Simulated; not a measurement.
# SbNCa3, r2SCAN: a self-consistent calculation at fixed positions

Program: an electronic-structure code (development build), plane waves with its own PAW datasets. The cell is strained, with displaced atoms. It was generated, and needn't be a real material.

## Input

Lengths are in Å, energies in eV and positions fractional. Keys for the starting density, mixing and convergence are left out.

```yaml
crystal:
  lattice:
    - [4.931817, -0.002204, 0.01024]
    - [-0.002204, 4.945801, -0.011453]
    - [0.01024, -0.011453, 4.942706]
  atoms:
    - { symbol: Sb, position: [0.501025, 0.499276, 0.493324] }
    - { symbol: "N", position: [0.006914, 0.990061, 0.996697] }
    - { symbol: Ca, position: [0.999887, 0.507452, 0.499403] }
    - { symbol: Ca, position: [0.495631, 0.004559, 0.499639] }
    - { symbol: Ca, position: [0.508229, 0.498132, 0.999054] }
kpoints:
  mp_grid: { grid: [4, 4, 4], shift: [0.5, 0.5, 0.5] }
magnetization:
  spin_polarized: false
scf:
  occupations: { method: gaussian, width: 0.0414 }
  lower_state_search: "off"
hamiltonian:
  pseudopotentials: { kind: paw }
  xc: r2scan
basis:
  ecutwfc: 500
```

## Result

- Free energy: -12341.9729 eV per cell, -2468.3946 eV per atom (its zero depends on the PAW datasets)
- Energy extrapolated to zero smearing: -12341.9729 eV per cell
- Valence electrons: 50
- k-points at the start of the run: 32
- Spin: not polarised

Electrons near each atom are the smooth valence density's integral over a sphere (radii in Å: Sb 1.40, N 1.02, Ca 1.40). The spheres may overlap, only waves up to 11 Å⁻¹ are summed, and the values aren't ionic charges.

| Atom | Electrons |
|---|---|
| Sb 1 | 14.19 |
| N 2 | 4.29 |
| Ca 3 | 8.83 |
| Ca 4 | 8.82 |
| Ca 5 | 8.82 |

Long-wave Fourier components of the smooth valence density, as the integral over the cell of the density times exp(-iG·r), in electrons:

| h k l | d, Å | Re | Im |
|---|---|---|---|
| 0 1 0 | 4.946 | -15.4 | 0.28 |
| 0 0 1 | 4.943 | -15.4 | -0.42 |
| 1 0 0 | 4.932 | -15.3 | 0.07 |
| 0 1 -1 | 3.504 | 7.91 | -0.38 |
| 1 0 1 | 3.498 | 7.91 | 0.72 |
| 1 -1 0 | 3.494 | 7.89 | -1.58 |
| 1 1 0 | 3.491 | 7.90 | 0.10 |
| 0 1 1 | 3.488 | 7.87 | 0.59 |
| 1 0 -1 | 3.484 | 7.87 | -0.21 |
| 1 -1 1 | 2.861 | 10.8 | -0.25 |
| 1 1 -1 | 2.852 | 10.8 | -0.17 |
| 1 1 1 | 2.851 | 10.8 | -0.62 |
| 1 -1 -1 | 2.845 | 10.7 | 0.21 |
| 0 2 0 | 2.473 | 24.1 | -0.19 |

This state isn't known to be the ground state.
